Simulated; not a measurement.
# Sc2Al2O2C2, a composed functional: a self-consistent calculation at fixed positions

Program: an electronic-structure code (development build), plane waves with its own PAW datasets. The cell is strained, with displaced atoms. It was generated, and needn't be a real material.

## Input

Lengths are in Å, energies in eV and positions fractional. Keys for the starting density, mixing and convergence are left out.

```yaml
crystal:
  lattice:
    - [1.630475, 2.865749, 0.006203]
    - [-1.629118, 2.864966, -0.000663]
    - [0.020692, -1.90039, 10.030891]
  atoms:
    - { symbol: Sc, position: [0.020553, 0.97768, 0.026295] }
    - { symbol: Sc, position: [0.50329, 0.525233, 0.515255] }
    - { symbol: Al, position: [0.726484, 0.689328, 0.217139] }
    - { symbol: Al, position: [0.230565, 0.205138, 0.766286] }
    - { symbol: O, position: [0.208245, 0.193848, 0.589019] }
    - { symbol: O, position: [0.816868, 0.82234, 0.387102] }
    - { symbol: C, position: [0.62662, 0.599138, 0.836391] }
    - { symbol: C, position: [0.375668, 0.443668, 0.162738] }
kpoints:
  mp_grid: { grid: [6, 6, 2], shift: [0.0, 0.5, 0.0] }
magnetization:
  spin_polarized: false
scf:
  occupations: { method: fermi_dirac, width: 0.0209 }
  lower_state_search: "off"
hamiltonian:
  pseudopotentials: { kind: paw }
  xc: { exchange: b88, correlation: none }
basis:
  ecutwfc: 420
```

## Result

- Free energy: -6905.6839 eV per cell, -863.2105 eV per atom (its zero depends on the PAW datasets)
- Energy extrapolated to zero smearing: -6905.6839 eV per cell
- Valence electrons: 48
- k-points at the start of the run: 36
- Spin: not polarised

Electrons near each atom are the smooth valence density's integral over a sphere (radii in Å: Sc 1.40, Al 1.40, O 0.95, C 1.06). The spheres may overlap, only waves up to 11 Å⁻¹ are summed, and the values aren't ionic charges.

| Atom | Electrons |
|---|---|
| Sc 1 | 9.80 |
| Sc 2 | 10.00 |
| Al 3 | 3.83 |
| Al 4 | 3.29 |
| O 5 | 5.91 |
| O 6 | 5.79 |
| C 7 | 3.87 |
| C 8 | 4.13 |

Long-wave Fourier components of the smooth valence density, as its integral over the cell times exp(-iG·r), in electrons:

| h k l | d, Å | Re | Im |
|---|---|---|---|
| 0 0 1 | 10.033 | -4.61 | -1.38 |
| 0 0 2 | 5.016 | 13.5 | -4.17 |
| 0 0 3 | 3.344 | -3.89 | -0.96 |
| 1 1 -1 | 2.852 | -1.68 | 1.77 |
| 1 0 0 | 2.823 | -0.51 | -0.89 |
| 0 1 0 | 2.820 | -0.78 | 2.18 |
| 1 1 0 | 2.816 | 6.28 | -0.70 |
| 0 1 -1 | 2.785 | 3.14 | 2.15 |
| 1 0 -1 | 2.783 | 5.18 | 1.64 |
| 1 1 -2 | 2.676 | 10.7 | 1.91 |
| 1 0 1 | 2.656 | 9.72 | -2.18 |
| 0 1 1 | 2.649 | 9.80 | -0.76 |
| 1 1 1 | 2.589 | 12.4 | -0.48 |
| 0 1 -2 | 2.566 | 10.7 | 0.00 |

This state isn't known to be the ground state.
